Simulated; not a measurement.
# Zn2Cr2Ca, r2SCAN: a self-consistent calculation at fixed positions

Program: an electronic-structure code (development build), plane waves with its own PAW datasets. The cell is a known structure type with other elements put in, then strained and with its atoms displaced. It was generated, and needn't be a real material.

## Input

Lengths are in Å, energies in eV and positions fractional. Keys for the starting density, mixing and convergence are left out.

```yaml
crystal:
  lattice:
    - [1.863425, 3.293987, 0.088983]
    - [-1.864485, 3.294599, 0.035237]
    - [0.090988, 0.121413, 6.169388]
  atoms:
    - { symbol: Zn, position: [0.375673, 0.226328, 0.660677] }
    - { symbol: Zn, position: [0.662831, 0.664003, 0.376932] }
    - { symbol: Cr, position: [0.373517, 0.341487, 0.23095] }
    - { symbol: Cr, position: [0.733598, 0.634208, 0.746214] }
    - { symbol: Ca, position: [0.985685, 0.968756, 0.011174] }
kpoints:
  mp_grid: { grid: [6, 6, 3], shift: [0.5, 0.0, 0.5] }
magnetization:
  spin_polarized: false
scf:
  occupations: { method: fermi_dirac, width: 0.014 }
  lower_state_search: "off"
hamiltonian:
  pseudopotentials: { kind: paw }
  xc: r2scan
basis:
  ecutwfc: 500
```

## Result

- Free energy: -15228.2689 eV per cell, -3045.6538 eV per atom (its zero depends on the PAW datasets)
- Energy extrapolated to zero smearing: -15228.2658 eV per cell
- Valence electrons: 62
- k-points at the start of the run: 54
- Spin: not polarised

Electrons near each atom are the smooth valence density's integral over a sphere (radii in Å: Zn 1.40, Cr 1.40, Ca 1.40). The spheres may overlap, only waves up to 11 Å⁻¹ are summed, and the values aren't ionic charges.

| Atom | Electrons |
|---|---|
| Zn 1 | 12.22 |
| Zn 2 | 11.91 |
| Cr 3 | 13.57 |
| Cr 4 | 13.94 |
| Ca 5 | 9.05 |

Long-wave Fourier components of the smooth valence density, as its integral over the cell times exp(-iG·r), in electrons:

| h k l | d, Å | Re | Im |
|---|---|---|---|
| 0 0 1 | 6.164 | -3.96 | 1.10 |
| 1 1 0 | 3.292 | -14.3 | 1.48 |
| 0 1 0 | 3.245 | -9.21 | -0.84 |
| 1 0 0 | 3.242 | -12.8 | 4.66 |
| 0 0 2 | 3.082 | -16.7 | -2.72 |
| 1 1 1 | 2.952 | 18.1 | -2.18 |
| 1 0 1 | 2.923 | 5.20 | 0.63 |
| 0 1 -1 | 2.879 | 9.70 | -3.30 |
| 0 1 1 | 2.864 | 4.73 | 1.74 |
| 1 1 -1 | 2.859 | 4.91 | 12.8 |
| 1 0 -1 | 2.818 | 16.1 | -5.48 |
| 1 1 2 | 2.295 | 24.9 | -0.51 |
| 1 0 2 | 2.285 | 1.03 | 1.96 |
| 0 1 -2 | 2.242 | 25.5 | 8.35 |

This state isn't known to be the ground state.
